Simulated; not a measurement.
# GeRh, r2SCAN: a self-consistent calculation at fixed positions

Program: an electronic-structure code (development build), plane waves with its own PAW datasets. The cell is a known structure type with other elements put in, at an estimated volume. It was generated, and needn't be a real material.

## Input

Lengths are in Å, energies in eV and positions fractional. Keys for the starting density, mixing and convergence are left out.

```yaml
crystal:
  lattice:
    - [3.014475, 0.0, 0.0]
    - [0.0, 3.014475, 0.0]
    - [0.0, 0.0, 3.014475]
  atoms:
    - { symbol: Ge, position: [0.0, 0.0, 0.0] }
    - { symbol: Rh, position: [0.5, 0.5, 0.5] }
kpoints:
  mp_grid: { grid: [6, 6, 6], shift: [0.0, 0.0, 0.0] }
magnetization:
  spin_polarized: false
scf:
  occupations: { method: fermi_dirac }
  lower_state_search: "off"
hamiltonian:
  pseudopotentials: { kind: paw }
  xc: r2scan
basis:
  ecutwfc: 500
```

## Result

- Free energy: -10718.6964 eV per cell, -5359.3482 eV per atom (its zero depends on the PAW datasets)
- Energy extrapolated to zero smearing: -10718.6689 eV per cell
- Valence electrons: 31
- k-points at the start of the run: 20
- Spin: not polarised

Electrons near each atom are the smooth valence density's integral over a sphere (radii in Å: Ge 1.40, Rh 1.40). The spheres may overlap, only waves up to 11 Å⁻¹ are summed, and the values aren't ionic charges.

| Atom | Electrons |
|---|---|
| Ge 1 | 13.27 |
| Rh 2 | 16.63 |

Long-wave Fourier components of the smooth valence density, as its integral over the cell times exp(-iG·r), in electrons:

| h k l | d, Å | Re | Im |
|---|---|---|---|
| 0 0 1 | 3.014 | -1.13 | 0.00 |
| 0 1 0 | 3.014 | -1.13 | 0.00 |
| 1 0 0 | 3.014 | -1.13 | 0.00 |
| 0 1 1 | 2.132 | 15.0 | 0.00 |
| 0 1 -1 | 2.132 | 15.0 | 0.00 |
| 1 0 1 | 2.132 | 15.0 | 0.00 |
| 1 0 -1 | 2.132 | 15.0 | 0.00 |
| 1 1 0 | 2.132 | 15.0 | 0.00 |
| 1 -1 0 | 2.132 | 15.0 | 0.00 |
| 1 1 1 | 1.740 | 1.24 | 0.00 |
| 1 1 -1 | 1.740 | 1.24 | 0.00 |
| 1 -1 1 | 1.740 | 1.24 | 0.00 |
| 1 -1 -1 | 1.740 | 1.24 | 0.00 |
| 0 0 2 | 1.507 | 9.48 | 0.00 |

This state isn't known to be the ground state.
